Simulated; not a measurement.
# Hg2Sr, PBEsol with spin-orbit coupling: a self-consistent calculation at fixed positions

Program: an electronic-structure code (development build), plane waves with its own PAW datasets. The cell matches entry 1523858 of the Crystallography Open Database, at 0.991 times its volume per atom.

## Input

Lengths are in Å, energies in eV and positions fractional. Keys for the starting density, mixing and convergence are left out.

```yaml
crystal:
  lattice:
    - [4.91387364, 0.0, 0.0]
    - [-2.45693682, 4.25554019, 0.0]
    - [0.0, 0.0, 3.85712662]
  atoms:
    - { symbol: Hg, position: [0.3333, 0.6667, 0.5] }
    - { symbol: Hg, position: [0.6666, 0.3333, 0.5] }
    - { symbol: Sr, position: [0.0, 0.0, 0.0] }
kpoints:
  mp_grid: { grid: [4, 4, 5], shift: [0.0, 0.0, 0.0] }
magnetization:
  noncollinear: true
  spin_orbit: true
scf:
  occupations: { method: fermi_dirac, width: 0.1157 }
hamiltonian:
  pseudopotentials: { kind: paw_fr }
  xc: pbesol
basis:
  ecutwfc: 420
```

## Result

- Free energy: -30910.3706 eV per cell, -10303.4569 eV per atom (its zero depends on the PAW datasets)
- Energy extrapolated to zero smearing: -30910.3300 eV per cell
- Valence electrons: 50
- k-points at the start of the run: 21
- Spin: spinor wavefunctions, with every site's spin moment under 0.01 μB

Electrons near each atom are the smooth valence density's integral over a sphere (radii in Å: Hg 1.40, Sr 1.40). The spheres may overlap, only waves up to 11 Å⁻¹ are summed, and the values aren't ionic charges.

| Atom | Electrons |
|---|---|
| Hg 1 | 18.66 |
| Hg 2 | 18.66 |
| Sr 3 | 8.02 |

Long-wave Fourier components of the smooth valence density, as the integral over the cell of the density times exp(-iG·r), in electrons:

| h k l | d, Å | Re | Im |
|---|---|---|---|
| 0 1 0 | 4.255 | -9.23 | 0.00 |
| 1 0 0 | 4.255 | -9.24 | 0.00 |
| 1 -1 0 | 4.255 | -9.24 | 0.00 |
| 0 0 1 | 3.857 | -23.8 | 0.00 |
| 0 1 1 | 2.858 | 16.3 | 0.00 |
| 0 1 -1 | 2.858 | 16.3 | 0.00 |
| 1 0 1 | 2.858 | 16.3 | 0.00 |
| 1 0 -1 | 2.858 | 16.3 | 0.00 |
| 1 -1 1 | 2.858 | 16.3 | 0.00 |
| 1 -1 -1 | 2.858 | 16.3 | 0.00 |
| 1 1 0 | 2.457 | 23.8 | 0.01 |
| 1 -2 0 | 2.457 | 23.8 | 0.01 |
| 2 -1 0 | 2.457 | 23.8 | 0.01 |
| 0 2 0 | 2.128 | -5.78 | 0.00 |

This state isn't known to be the ground state.
